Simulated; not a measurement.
# Ba2IAuF2, PBE: a self-consistent calculation at fixed positions

Program: an electronic-structure code (development build), plane waves with its own PAW datasets. The cell is a crystal's, with a point defect. It was generated, and needn't be a real material.

## Input

Lengths are in Å, energies in eV and positions fractional. Keys for the starting density, mixing and convergence are left out.

```yaml
crystal:
  lattice:
    - [4.431519, 0.000805, -0.00064]
    - [0.000805, 4.431126, -0.001742]
    - [-0.001095, -0.00298, 7.581923]
  atoms:
    - { symbol: Ba, position: [0.282324, 0.281066, 0.159547] }
    - { symbol: Ba, position: [0.778116, 0.771861, 0.871016] }
    - { symbol: I, position: [0.291755, 0.203789, 0.672192] }
    - { symbol: Au, position: [0.731722, 0.744084, 0.361095] }
    - { symbol: F, position: [0.768546, 0.276221, 0.978164] }
    - { symbol: F, position: [0.269744, 0.787978, 0.9929] }
kpoints:
  mp_grid: { grid: [4, 4, 3], shift: [0.5, 0.5, 0.5] }
magnetization:
  spin_polarized: false
scf:
  occupations: { method: fermi_dirac }
  lower_state_search: "off"
hamiltonian:
  pseudopotentials: { kind: paw }
  xc: pbe
basis:
  ecutwfc: 420
```

## Result

- Free energy: -34186.0978 eV per cell, -5697.6830 eV per atom (its zero depends on the PAW datasets)
- Energy extrapolated to zero smearing: -34186.0978 eV per cell
- Valence electrons: 70
- k-points at the start of the run: 24
- Spin: not polarised

Electrons near each atom are the smooth valence density's integral over a sphere (radii in Å: Ba 1.40, I 1.40, Au 1.40, F 0.96). The spheres may overlap, only waves up to 11 Å⁻¹ are summed, and the values aren't ionic charges.

| Atom | Electrons |
|---|---|
| Ba 1 | 7.40 |
| Ba 2 | 7.55 |
| I 3 | 15.19 |
| Au 4 | 17.78 |
| F 5 | 6.78 |
| F 6 | 6.77 |

Long-wave Fourier components of the smooth valence density, as its integral over the cell times exp(-iG·r), in electrons:

| h k l | d, Å | Re | Im |
|---|---|---|---|
| 0 0 1 | 7.582 | 4.87 | 0.54 |
| 1 0 0 | 4.431 | -5.35 | 2.43 |
| 0 1 0 | 4.431 | 3.34 | 2.55 |
| 0 1 -1 | 3.827 | -14.9 | -7.50 |
| 1 0 -1 | 3.826 | -10.4 | -2.68 |
| 1 0 1 | 3.825 | 15.5 | -2.69 |
| 0 1 1 | 3.824 | 13.1 | 1.98 |
| 0 0 2 | 3.791 | 0.25 | 6.43 |
| 1 1 0 | 3.134 | -18.9 | -3.13 |
| 1 -1 0 | 3.133 | 17.3 | -5.66 |
| 1 1 -1 | 2.897 | 18.7 | -2.01 |
| 1 -1 1 | 2.896 | -12.6 | -1.85 |
| 1 1 1 | 2.896 | 17.8 | 0.38 |
| 1 -1 -1 | 2.895 | -23.3 | 3.55 |

This state isn't known to be the ground state.
